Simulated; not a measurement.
# Ru3B2Th, ωPBEh: a self-consistent calculation at fixed positions

Program: an electronic-structure code (development build), plane waves with its own PAW datasets. The cell is strained, with displaced atoms. It was generated, and needn't be a real material.

## Input

Lengths are in Å, energies in eV and positions fractional. Keys for the starting density, mixing and convergence are left out.

```yaml
crystal:
  lattice:
    - [5.48536, 0.004346, 0.000766]
    - [-2.738917, 4.789065, 0.021837]
    - [0.000426, 0.014249, 3.103834]
  atoms:
    - { symbol: Ru, position: [0.494783, 0.999002, 0.510484] }
    - { symbol: Ru, position: [0.506936, 0.49221, 0.494993] }
    - { symbol: Ru, position: [0.994086, 0.51799, 0.51415] }
    - { symbol: B, position: [0.335728, 0.655211, 0.99737] }
    - { symbol: B, position: [0.646758, 0.321851, 0.005612] }
    - { symbol: Th, position: [0.998069, 0.004015, 0.999914] }
kpoints:
  mp_grid: { grid: [2, 2, 4], shift: [0, 0, 0] }
magnetization:
  spin_polarized: false
scf:
  occupations: { method: fermi_dirac }
hamiltonian:
  pseudopotentials: { kind: paw }
  xc: wpbeh
basis:
  ecutwfc: 420
```

## Result

The hybrid ran on the mesh above. Its free energy and density were then corrected to a 4×4×6 mesh, by adding the change that a PBE run showed between the two meshes.

- Free energy: -31172.4687 eV per cell, -5195.4115 eV per atom (its zero depends on the PAW datasets)
- Valence electrons: 66
- k-points at the start of the run: 12
- Spin: not polarised

Electrons near each atom are the smooth valence density's integral over a sphere (radii in Å: Ru 1.40, B 1.15, Th 1.40). The spheres may overlap, only waves up to 11 Å⁻¹ are summed, and the values aren't ionic charges.

| Atom | Electrons |
|---|---|
| Ru 1 | 15.56 |
| Ru 2 | 15.65 |
| Ru 3 | 15.51 |
| B 4 | 2.98 |
| B 5 | 3.14 |
| Th 6 | 8.62 |

Long-wave Fourier components of the smooth valence density, as its integral over the cell times exp(-iG·r), in electrons:

| h k l | d, Å | Re | Im |
|---|---|---|---|
| 0 1 0 | 4.791 | -7.69 | 0.56 |
| 1 0 0 | 4.764 | -8.04 | 0.58 |
| 1 -1 0 | 4.757 | -7.45 | -3.19 |
| 0 0 1 | 3.104 | -22.9 | 1.22 |
| 1 1 0 | 2.762 | -3.64 | 0.66 |
| 1 -2 0 | 2.758 | -3.86 | 3.37 |
| 2 -1 0 | 2.743 | -3.47 | 0.32 |
| 0 1 1 | 2.616 | 9.83 | -0.66 |
| 1 0 1 | 2.606 | 9.94 | 0.06 |
| 1 -1 -1 | 2.605 | 9.95 | 3.92 |
| 1 0 -1 | 2.595 | 9.77 | -0.90 |
| 1 -1 1 | 2.594 | 9.98 | 0.79 |
| 0 1 -1 | 2.594 | 10.0 | -0.82 |
| 0 2 0 | 2.396 | 23.5 | -1.05 |

This state isn't known to be the ground state.
